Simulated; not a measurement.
# Au2Si2Ce, a composed functional: a self-consistent calculation at fixed positions

Program: an electronic-structure code (development build), plane waves with its own PAW datasets. The cell matches entry 1510381 of the Crystallography Open Database, at 0.985 times its volume per atom.

## Input

Lengths are in Å, energies in eV and positions fractional. Keys for the starting density, mixing and convergence are left out.

```yaml
crystal:
  lattice:
    - [0.0, 4.303573, 0.0]
    - [4.303573, 0.0, 0.0]
    - [2.151787, 2.151787, -5.093457]
  atoms:
    - { symbol: Au, position: [0.75, 0.25, 0.5] }
    - { symbol: Au, position: [0.25, 0.75, 0.5] }
    - { symbol: Si, position: [0.39, 0.39, 0.22] }
    - { symbol: Si, position: [0.61, 0.61, 0.78] }
    - { symbol: Ce, position: [0.0, 0.0, 0.0] }
kpoints:
  mp_grid: { grid: [5, 5, 4], shift: [0.0, 0.0, 0.5] }
magnetization:
  spin_polarized: false
scf:
  occupations: { method: cold, width: 0.0285 }
  lower_state_search: "off"
hamiltonian:
  pseudopotentials: { kind: paw }
  xc:
    exchange: { pbe: { weight: 1.0, kappa: 0.751, mu: 0.1339 } }
    correlation: { pbe: { weight: 1.0, beta: 0.0683 } }
basis:
  ecutwfc: 420
```

## Result

- Free energy: -33743.2720 eV per cell, -6748.6544 eV per atom (its zero depends on the PAW datasets)
- Energy extrapolated to zero smearing: -33743.2721 eV per cell
- Valence electrons: 58
- k-points at the start of the run: 30
- Spin: not polarised

Electrons near each atom are the smooth valence density's integral over a sphere (radii in Å: Au 1.40, Si 1.40, Ce 1.40). The spheres may overlap, only waves up to 11 Å⁻¹ are summed, and the values aren't ionic charges.

| Atom | Electrons |
|---|---|
| Au 1 | 18.00 |
| Au 2 | 18.00 |
| Si 3 | 3.60 |
| Si 4 | 3.60 |
| Ce 5 | 9.28 |

Long-wave Fourier components of the smooth valence density, as its integral over the cell times exp(-iG·r), in electrons:

| h k l | d, Å | Re | Im |
|---|---|---|---|
| 0 0 1 | 5.093 | -22.4 | 0.00 |
| 0 1 0 | 3.964 | 3.68 | 0.00 |
| 0 1 1 | 3.964 | 3.68 | 0.00 |
| 1 0 0 | 3.964 | 3.68 | 0.00 |
| 1 0 1 | 3.964 | 3.68 | 0.00 |
| 1 1 1 | 3.043 | -16.9 | 0.00 |
| 1 -1 0 | 3.043 | -16.9 | 0.00 |
| 0 1 2 | 2.666 | 4.19 | 0.00 |
| 0 1 -1 | 2.666 | 4.19 | 0.00 |
| 1 0 2 | 2.666 | 4.19 | 0.00 |
| 1 0 -1 | 2.666 | 4.19 | 0.00 |
| 1 1 0 | 2.612 | 24.0 | 0.00 |
| 1 -1 1 | 2.612 | 24.0 | 0.00 |
| 1 -1 -1 | 2.612 | 24.0 | 0.00 |

This state isn't known to be the ground state.
